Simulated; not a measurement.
# F6PdCs2, a composed functional: a self-consistent calculation at fixed positions

Program: an electronic-structure code (development build), plane waves with its own PAW datasets. The cell is strained, with displaced atoms. It was generated, and needn't be a real material.

## Input

Lengths are in Å, energies in eV and positions fractional. Keys for the starting density, mixing and convergence are left out.

```yaml
crystal:
  lattice:
    - [0.163145, 4.38716, 4.567427]
    - [4.74801, 0.199831, 4.530742]
    - [4.928305, 4.53077, 0.019536]
  atoms:
    - { symbol: F, position: [0.774255, 0.219047, 0.222294] }
    - { symbol: F, position: [0.203025, 0.803687, 0.20665] }
    - { symbol: F, position: [0.238034, 0.769414, 0.804428] }
    - { symbol: F, position: [0.785136, 0.206031, 0.77345] }
    - { symbol: F, position: [0.225764, 0.230475, 0.787818] }
    - { symbol: F, position: [0.782793, 0.759593, 0.249079] }
    - { symbol: Pd, position: [0.012604, 0.978953, 0.019605] }
    - { symbol: Cs, position: [0.222185, 0.27183, 0.24717] }
    - { symbol: Cs, position: [0.76147, 0.741166, 0.738479] }
kpoints:
  mp_grid: { grid: [4, 4, 4], shift: [0.0, 0.0, 0.0] }
magnetization:
  spin_polarized: false
scf:
  occupations: { method: gaussian, width: 0.2022 }
  lower_state_search: "off"
hamiltonian:
  pseudopotentials: { kind: paw }
  xc: { exchange: rpw86, correlation: pbe }
basis:
  ecutwfc: 420
```

## Result

- Free energy: -23361.6191 eV per cell, -2595.7355 eV per atom (its zero depends on the PAW datasets)
- Energy extrapolated to zero smearing: -23361.6191 eV per cell
- Valence electrons: 78
- k-points at the start of the run: 36
- Spin: not polarised

Electrons near each atom are the smooth valence density's integral over a sphere (radii in Å: F 0.96, Pd 1.40, Cs 1.40). The spheres may overlap, only waves up to 11 Å⁻¹ are summed, and the values aren't ionic charges.

| Atom | Electrons |
|---|---|
| F 1 | 6.60 |
| F 2 | 6.90 |
| F 3 | 6.62 |
| F 4 | 6.63 |
| F 5 | 6.59 |
| F 6 | 6.61 |
| Pd 7 | 18.06 |
| Cs 8 | 6.68 |
| Cs 9 | 6.67 |

Long-wave Fourier components of the smooth valence density, as its integral over the cell times exp(-iG·r), in electrons:

| h k l | d, Å | Re | Im |
|---|---|---|---|
| 1 1 1 | 5.392 | 23.0 | -1.38 |
| 0 0 1 | 5.357 | 22.3 | -2.04 |
| 1 0 0 | 5.140 | 23.4 | -0.98 |
| 0 1 0 | 5.083 | 20.7 | 1.83 |
| 0 1 1 | 4.746 | 17.3 | -0.03 |
| 1 1 0 | 4.539 | 16.7 | 0.66 |
| 1 0 1 | 4.350 | 17.1 | -8.18 |
| 1 1 2 | 3.334 | 10.1 | -3.94 |
| 1 0 -1 | 3.288 | 8.96 | -1.18 |
| 1 2 1 | 3.273 | 9.02 | 2.70 |
| 2 1 1 | 3.161 | 8.33 | -2.02 |
| 0 1 -1 | 3.120 | 8.21 | 3.00 |
| 1 -1 0 | 3.093 | 8.44 | -2.31 |
| 1 2 2 | 2.890 | 5.21 | 0.09 |

This state isn't known to be the ground state.
